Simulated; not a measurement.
# LiF3, a composed functional: a self-consistent calculation at fixed positions

Program: an electronic-structure code (development build), plane waves with its own PAW datasets. The system is an isolated atom, molecule or cluster in a periodic box.

## Input

Lengths are in Å, energies in eV and positions fractional. Keys for the starting density, mixing and convergence are left out.

```yaml
crystal:
  lattice:
    - [11.212469, 0.0, 0.0]
    - [0.0, 11.32875, 0.0]
    - [0.0, 0.0, 9.438024]
  atoms:
    - { symbol: Li, position: [0.517105985, 0.515424026, 0.48335769] }
    - { symbol: F, position: [0.629555378, 0.633357697, 0.468734625] }
    - { symbol: F, position: [0.545670383, 0.366642303, 0.440092027] }
    - { symbol: F, position: [0.370444622, 0.566310123, 0.559907973] }
kpoints:
  mp_grid: { grid: [1, 1, 1], shift: [0.0, 0.0, 0.0] }
magnetization:
  spin_polarized: false
scf:
  occupations: { method: fermi_dirac }
  lower_state_search: "off"
hamiltonian:
  pseudopotentials: { kind: paw }
  xc:
    exchange: { pbe: { weight: 1.0, kappa: 0.593, mu: 0.2694 } }
    correlation: { pbe: { weight: 1.0, beta: 0.0875 } }
basis:
  ecutwfc: 420
```

## Result

- Free energy: -2628.6558 eV per cell, -657.1640 eV per atom (its zero depends on the PAW datasets)
- Energy extrapolated to zero smearing: -2628.3913 eV per cell
- Valence electrons: 24
- k-points at the start of the run: 1
- Spin: not polarised

Electrons near each atom are the smooth valence density's integral over a sphere (radii in Å: Li 1.40, F 0.96). The spheres may overlap, only waves up to 11 Å⁻¹ are summed, and the values aren't ionic charges.

| Atom | Electrons |
|---|---|
| Li 1 | 3.80 |
| F 2 | 6.40 |
| F 3 | 6.42 |
| F 4 | 6.40 |

Long-wave Fourier components of the smooth valence density, as its integral over the cell times exp(-iG·r), in electrons:

| h k l | d, Å | Re | Im |
|---|---|---|---|
| 0 1 0 | 11.329 | -18.2 | 3.06 |
| 1 0 0 | 11.213 | -18.7 | 2.25 |
| 0 0 1 | 9.438 | -22.1 | -1.61 |
| 1 1 0 | 7.969 | 13.9 | -1.05 |
| 1 -1 0 | 7.969 | 14.4 | 0.40 |
| 0 1 1 | 7.251 | 14.9 | -2.52 |
| 0 1 -1 | 7.251 | 18.7 | -3.55 |
| 1 0 1 | 7.221 | 20.8 | -0.46 |
| 1 0 -1 | 7.221 | 13.8 | -4.13 |
| 1 1 1 | 6.089 | -13.7 | 1.36 |
| 1 1 -1 | 6.089 | -11.7 | 1.27 |
| 1 -1 1 | 6.089 | -18.0 | -2.14 |
| 1 -1 -1 | 6.089 | -9.01 | 1.41 |
| 0 2 0 | 5.664 | 5.20 | -5.29 |

This state isn't known to be the ground state.
